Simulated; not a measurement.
# BeSe, PBE: a self-consistent calculation at fixed positions

Program: an electronic-structure code (development build), plane waves with its own PAW datasets. The cell is a known structure type with other elements put in, at an estimated volume. It was generated, and needn't be a real material.

## Input

Lengths are in Å, energies in eV and positions fractional. Keys for the starting density, mixing and convergence are left out.

```yaml
crystal:
  lattice:
    - [0.0, 2.565849, 2.565849]
    - [2.565849, 0.0, 2.565849]
    - [2.565849, 2.565849, 0.0]
  atoms:
    - { symbol: Be, position: [0.0, 0.0, 0.0] }
    - { symbol: Se, position: [0.25, 0.25, 0.25] }
kpoints:
  mp_grid: { grid: [6, 6, 6], shift: [0.0, 0.0, 0.0] }
magnetization:
  spin_polarized: false
scf:
  occupations: { method: fermi_dirac, width: 0.0297 }
  lower_state_search: "off"
hamiltonian:
  pseudopotentials: { kind: paw }
  xc: pbe
basis:
  ecutwfc: 420
```

## Result

- Free energy: -5563.4273 eV per cell, -2781.7136 eV per atom (its zero depends on the PAW datasets)
- Energy extrapolated to zero smearing: -5563.4273 eV per cell
- Valence electrons: 18
- k-points at the start of the run: 16
- Spin: not polarised

Electrons near each atom are the smooth valence density's integral over a sphere (radii in Å: Be 1.31, Se 1.40). The spheres may overlap, only waves up to 11 Å⁻¹ are summed, and the values aren't ionic charges.

| Atom | Electrons |
|---|---|
| Be 1 | 2.18 |
| Se 2 | 15.27 |

Long-wave Fourier components of the smooth valence density, as its integral over the cell times exp(-iG·r), in electrons:

| h k l | d, Å | Re | Im |
|---|---|---|---|
| 0 0 1 | 2.963 | 0.54 | -10.8 |
| 0 1 0 | 2.963 | 0.54 | -10.8 |
| 1 0 0 | 2.963 | 0.54 | -10.8 |
| 1 1 1 | 2.963 | 0.54 | 10.8 |
| 0 1 1 | 2.566 | -9.43 | 0.00 |
| 1 0 1 | 2.566 | -9.43 | 0.00 |
| 1 1 0 | 2.566 | -9.43 | 0.00 |
| 1 2 1 | 1.814 | 6.99 | 0.00 |
| 2 1 1 | 1.814 | 6.99 | 0.00 |
| 0 1 -1 | 1.814 | 6.99 | 0.00 |
| 1 0 -1 | 1.814 | 6.99 | 0.00 |
| 1 1 2 | 1.814 | 6.99 | 0.00 |
| 1 -1 0 | 1.814 | 6.99 | 0.00 |
| 0 1 2 | 1.547 | -0.11 | 5.78 |

This state isn't known to be the ground state.
